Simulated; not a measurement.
# O7Sn4Te, r2SCAN: a self-consistent calculation at fixed positions

Program: an electronic-structure code (development build), plane waves with its own PAW datasets. The cell is a known structure type with other elements put in, at an estimated volume. It was generated, and needn't be a real material.

## Input

Lengths are in Å, energies in eV and positions fractional. Keys for the starting density, mixing and convergence are left out.

```yaml
crystal:
  lattice:
    - [0.0, 4.419327, 4.419327]
    - [4.419327, 0.0, 4.419327]
    - [4.419327, 4.419327, 0.0]
  atoms:
    - { symbol: O, position: [0.75, 0.75, 0.75] }
    - { symbol: O, position: [0.7468, 0.2532, 0.2532] }
    - { symbol: O, position: [0.7468, 0.2532, 0.7468] }
    - { symbol: O, position: [0.2532, 0.7468, 0.7468] }
    - { symbol: O, position: [0.2532, 0.7468, 0.2532] }
    - { symbol: O, position: [0.7468, 0.7468, 0.2532] }
    - { symbol: O, position: [0.2532, 0.2532, 0.7468] }
    - { symbol: Sn, position: [0.627, 0.627, 0.627] }
    - { symbol: Sn, position: [0.119, 0.627, 0.627] }
    - { symbol: Sn, position: [0.627, 0.627, 0.119] }
    - { symbol: Sn, position: [0.627, 0.119, 0.627] }
    - { symbol: Te, position: [0.0, 0.0, 0.0] }
kpoints:
  mp_grid: { grid: [4, 4, 4], shift: [0.0, 0.0, 0.0] }
magnetization:
  spin_polarized: false
scf:
  occupations: { method: fermi_dirac, width: 0.093 }
  lower_state_search: "off"
hamiltonian:
  pseudopotentials: { kind: paw }
  xc: r2scan
total_charge: -1
basis:
  ecutwfc: 500
```

## Result

- Free energy: -35098.0783 eV per cell, -2924.8399 eV per atom (its zero depends on the PAW datasets)
- Energy extrapolated to zero smearing: -35098.0110 eV per cell
- Valence electrons: 115
- k-points at the start of the run: 8
- Spin: not polarised

Electrons near each atom are the smooth valence density's integral over a sphere (radii in Å: O 0.95, Sn 1.40, Te 1.40). The spheres may overlap, only waves up to 11 Å⁻¹ are summed, and the values aren't ionic charges.

| Atom | Electrons |
|---|---|
| O 1 | 6.21 |
| O 2 | 5.90 |
| O 3 | 5.90 |
| O 4 | 5.90 |
| O 5 | 5.90 |
| O 6 | 5.90 |
| O 7 | 5.90 |
| Sn 8 | 13.51 |
| Sn 9 | 13.51 |
| Sn 10 | 13.51 |
| Sn 11 | 13.51 |
| Te 12 | 14.20 |

Long-wave Fourier components of the smooth valence density, as its integral over the cell times exp(-iG·r), in electrons:

| h k l | d, Å | Re | Im |
|---|---|---|---|
| 0 0 1 | 5.103 | -3.00 | 21.7 |
| 0 1 0 | 5.103 | -3.00 | 21.7 |
| 1 0 0 | 5.103 | -3.00 | 21.7 |
| 1 1 1 | 5.103 | -3.00 | -21.7 |
| 0 1 1 | 4.419 | 16.5 | 0.00 |
| 1 0 1 | 4.419 | 16.5 | 0.00 |
| 1 1 0 | 4.419 | 16.5 | 0.00 |
| 0 1 -1 | 3.125 | 5.02 | 0.00 |
| 1 0 -1 | 3.125 | 5.02 | 0.00 |
| 1 1 2 | 3.125 | 5.02 | 0.00 |
| 1 2 1 | 3.125 | 5.02 | 0.00 |
| 1 -1 0 | 3.125 | 5.02 | 0.00 |
| 2 1 1 | 3.125 | 5.02 | 0.00 |
| 0 1 2 | 2.665 | 18.9 | 5.98 |

This state isn't known to be the ground state.
